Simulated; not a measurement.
# La2P2S4O2, a composed functional: a self-consistent calculation at fixed positions

Program: an electronic-structure code (development build), plane waves with its own PAW datasets. The cell is a known structure type with other elements put in, then strained and with its atoms displaced. It was generated, and needn't be a real material.

## Input

Lengths are in Å, energies in eV and positions fractional. Keys for the starting density, mixing and convergence are left out.

```yaml
crystal:
  lattice:
    - [4.000515, -0.01376, -0.005461]
    - [-0.013701, 3.961873, 0.027097]
    - [-0.01697, 0.084558, 12.433183]
  atoms:
    - { symbol: La, position: [0.310569, 0.267949, 0.115887] }
    - { symbol: La, position: [0.72329, 0.750309, 0.886684] }
    - { symbol: P, position: [0.313898, 0.274983, 0.578813] }
    - { symbol: P, position: [0.733575, 0.722783, 0.383978] }
    - { symbol: S, position: [0.330434, 0.249279, 0.394275] }
    - { symbol: S, position: [0.858262, 0.693751, 0.586463] }
    - { symbol: S, position: [0.278705, 0.289477, 0.796118] }
    - { symbol: S, position: [0.744781, 0.757982, 0.20216] }
    - { symbol: O, position: [0.781868, 0.266496, 0.009889] }
    - { symbol: O, position: [0.240942, 0.743882, 0.005388] }
kpoints:
  mp_grid: { grid: [5, 5, 2], shift: [0.5, 0.5, 0.5] }
magnetization:
  spin_polarized: false
scf:
  occupations: { method: fermi_dirac }
  lower_state_search: "off"
hamiltonian:
  pseudopotentials: { kind: paw }
  xc: { exchange: { rpw86: 0.11, b88: 0.89 }, correlation: lda }
basis:
  ecutwfc: 420
```

## Result

- Free energy: -19092.1160 eV per cell, -1909.2116 eV per atom (its zero depends on the PAW datasets)
- Energy extrapolated to zero smearing: -19092.0233 eV per cell
- Valence electrons: 68
- k-points at the start of the run: 25
- Spin: not polarised

Electrons near each atom are the smooth valence density's integral over a sphere (radii in Å: La 1.40, P 1.39, S 1.32, O 0.95). The spheres may overlap, only waves up to 11 Å⁻¹ are summed, and the values aren't ionic charges.

| Atom | Electrons |
|---|---|
| La 1 | 8.32 |
| La 2 | 8.21 |
| P 3 | 4.11 |
| P 4 | 4.20 |
| S 5 | 5.26 |
| S 6 | 5.14 |
| S 7 | 5.35 |
| S 8 | 5.46 |
| O 9 | 5.68 |
| O 10 | 5.68 |

Long-wave Fourier components of the smooth valence density, as its integral over the cell times exp(-iG·r), in electrons:

| h k l | d, Å | Re | Im |
|---|---|---|---|
| 0 0 1 | 12.432 | 13.7 | -2.09 |
| 0 0 2 | 6.216 | 11.2 | -0.22 |
| 0 0 3 | 4.144 | 0.62 | -0.69 |
| 1 0 0 | 4.000 | -3.47 | 0.09 |
| 0 1 0 | 3.962 | -4.30 | -0.11 |
| 1 0 -1 | 3.811 | -0.18 | -1.68 |
| 1 0 1 | 3.805 | -1.30 | 2.56 |
| 0 1 1 | 3.789 | -1.41 | -0.74 |
| 0 1 -1 | 3.760 | 1.96 | 1.51 |
| 1 0 -2 | 3.368 | 5.89 | 1.86 |
| 0 1 2 | 3.362 | -5.44 | 0.88 |
| 1 0 2 | 3.360 | -2.69 | -2.35 |
| 0 1 -2 | 3.320 | 3.54 | -1.02 |
| 0 0 4 | 3.108 | -3.38 | -3.65 |

This state isn't known to be the ground state.
